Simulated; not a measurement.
# AuCrS2Se, B3LYP: a self-consistent calculation at fixed positions

Program: an electronic-structure code (development build), plane waves with its own PAW datasets. The cell is a crystal's, with a point defect. It was generated, and needn't be a real material.

## Input

Lengths are in Å, energies in eV and positions fractional. Keys for the starting density, mixing and convergence are left out.

```yaml
crystal:
  lattice:
    - [1.907748, 3.288542, -0.009637]
    - [-1.900464, 3.284336, -0.013017]
    - [-1.895947, 1.066502, 7.79952]
  atoms:
    - { symbol: Au, position: [0.839871, 0.330227, 0.493676] }
    - { symbol: Cr, position: [0.31939, 0.39292, 0.003901], spin: 3.0 }
    - { symbol: S, position: [0.890276, 0.121819, 0.812675] }
    - { symbol: S, position: [0.754115, 0.534635, 0.195442] }
    - { symbol: Se, position: [0.380551, 0.155175, 0.340156] }
kpoints:
  mp_grid: { grid: [6, 6, 3], shift: [0, 0, 0] }
magnetization:
  spin_polarized: true
scf:
  occupations: { method: fermi_dirac, width: 0.0297 }
hamiltonian:
  pseudopotentials: { kind: paw }
  xc: b3lyp
basis:
  ecutwfc: 420
```

## Result

- Free energy: -23836.8323 eV per cell, -4767.3665 eV per atom (its zero depends on the PAW datasets)
- Energy extrapolated to zero smearing: -23836.8320 eV per cell
- Valence electrons: 61
- k-points at the start of the run: 56
- Spin: collinear
- Total spin moment of the cell: about 3.1 μB

Electrons near each atom are the smooth valence density's integral over a sphere (radii in Å: Au 1.40, Cr 1.40, S 1.32, Se 1.40). The spheres may overlap, only waves up to 11 Å⁻¹ are summed, and the values aren't ionic charges. The spin moments are the program's own, from other spheres that don't overlap.

| Atom | Electrons | Spin moment, μB |
|---|---|---|
| Au 1 | 18.15 | -0.04 |
| Cr 2 | 12.98 | 3.33 |
| S 3 | 5.29 | -0.14 |
| S 4 | 5.67 | -0.15 |
| Se 5 | 15.58 | -0.08 |

Long-wave Fourier components of the smooth valence density, as its integral over the cell times exp(-iG·r), in electrons:

| h k l | d, Å | Re | Im |
|---|---|---|---|
| 0 0 1 | 7.805 | -8.70 | -13.6 |
| 0 0 2 | 3.902 | 14.0 | 12.2 |
| 1 0 0 | 3.265 | -3.43 | -1.32 |
| 0 1 1 | 3.258 | -11.3 | 9.03 |
| 1 1 0 | 3.258 | -5.17 | -1.93 |
| 1 0 -1 | 3.176 | -0.04 | -22.1 |
| 0 1 0 | 3.173 | -7.90 | -27.4 |
| 1 1 1 | 3.158 | -1.87 | 30.0 |
| 1 1 -1 | 2.874 | -1.04 | 5.36 |
| 1 0 1 | 2.871 | -9.97 | -4.29 |
| 0 1 2 | 2.863 | -4.52 | -3.00 |
| 0 1 -1 | 2.699 | 0.94 | 8.86 |
| 1 0 -2 | 2.699 | -1.54 | 6.29 |
| 1 1 2 | 2.681 | 4.15 | -6.55 |

This state isn't known to be the ground state. A hybrid can settle in a wrong state on a partly filled d or f shell, so these values are doubtful.
